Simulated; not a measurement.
# F12Sb2Mn, PBE: a self-consistent calculation at fixed positions

Program: an electronic-structure code (development build), plane waves with its own PAW datasets. The cell is a slab in vacuum. It was generated, and needn't be a real material.

## Input

Lengths are in Å, energies in eV and positions fractional. Keys for the starting density, mixing and convergence are left out.

```yaml
crystal:
  lattice:
    - [5.587444, 0.0, 0.0]
    - [2.356147, -4.569662, 0.0]
    - [0.0, 0.0, 24.92874225]
  atoms:
    - { symbol: F, position: [0.793627, 0.952067, 0.34097188] }
    - { symbol: F, position: [0.8388, 0.808148, 0.63612575] }
    - { symbol: F, position: [0.970249, 0.886201, 0.44385874] }
    - { symbol: F, position: [0.67415, 0.832191, 0.53489424] }
    - { symbol: Sb, position: [0.655826, 0.17237, 0.40905205] }
    - { symbol: Sb, position: [0.970019, 0.588509, 0.56844959] }
    - { symbol: F, position: [0.54119, 0.418299, 0.46730606] }
    - { symbol: F, position: [0.091976, 0.328778, 0.51192012] }
    - { symbol: Mn, position: [0.625883, 0.216356, 0.65902813] }
    - { symbol: F, position: [0.369113, 0.452162, 0.36379823] }
    - { symbol: F, position: [0.253605, 0.295624, 0.61145956] }
    - { symbol: F, position: [0.458184, 0.967187, 0.42093245] }
    - { symbol: F, position: [0.17341, 0.783094, 0.55849189] }
    - { symbol: F, position: [0.855734, 0.376472, 0.38450714] }
    - { symbol: F, position: [0.777346, 0.362045, 0.59438933] }
kpoints:
  mp_grid: { grid: [4, 4, 1], shift: [0.0, 0.0, 0.0] }
magnetization:
  spin_polarized: false
scf:
  occupations: { method: fermi_dirac }
  lower_state_search: "off"
hamiltonian:
  pseudopotentials: { kind: paw }
  xc: pbe
efield:
  axis: 3
  dipole_correction: true
  amplitude: 0.14
basis:
  ecutwfc: 420
```

## Result

- Free energy: -26558.7992 eV per cell, -1770.5866 eV per atom (its zero depends on the PAW datasets)
- Energy extrapolated to zero smearing: -26558.4958 eV per cell
- Valence electrons: 129
- k-points at the start of the run: 10
- Spin: not polarised

Electrons near each atom are the smooth valence density's integral over a sphere (radii in Å: F 0.96, Sb 1.40, Mn 1.40). The spheres may overlap, only waves up to 11 Å⁻¹ are summed, and the values aren't ionic charges.

| Atom | Electrons |
|---|---|
| F 1 | 6.58 |
| F 2 | 6.76 |
| F 3 | 6.70 |
| F 4 | 6.78 |
| Sb 5 | 14.20 |
| Sb 6 | 14.53 |
| F 7 | 6.75 |
| F 8 | 6.72 |
| Mn 9 | 14.01 |
| F 10 | 6.62 |
| F 11 | 6.73 |
| F 12 | 6.71 |
| F 13 | 6.73 |
| F 14 | 6.63 |
| F 15 | 6.70 |

Long-wave Fourier components of the smooth valence density, as the integral over the cell of the density times exp(-iG·r), in electrons:

| h k l | d, Å | Re | Im |
|---|---|---|---|
| 0 0 1 | 24.929 | -103 | 5.72 |
| 0 0 2 | 12.464 | 42.7 | -6.53 |
| 0 0 3 | 8.310 | 14.3 | 2.74 |
| 0 0 4 | 6.232 | -39.2 | 0.66 |
| 0 0 5 | 4.986 | 31.3 | 0.67 |
| 1 0 0 | 4.966 | 1.00 | 30.3 |
| 1 0 1 | 4.870 | -4.64 | -14.8 |
| 1 0 -1 | 4.870 | -2.88 | -26.5 |
| 1 0 2 | 4.614 | 7.25 | -14.4 |
| 1 0 -2 | 4.614 | 10.7 | 13.8 |
| 0 1 0 | 4.570 | -2.90 | -17.0 |
| 1 1 0 | 4.562 | -2.17 | 34.5 |
| 0 1 1 | 4.495 | 4.59 | 3.79 |
| 0 1 -1 | 4.495 | 3.98 | 16.5 |

This state isn't known to be the ground state. Spin polarisation was switched off, and a magnetic state may lie much lower.
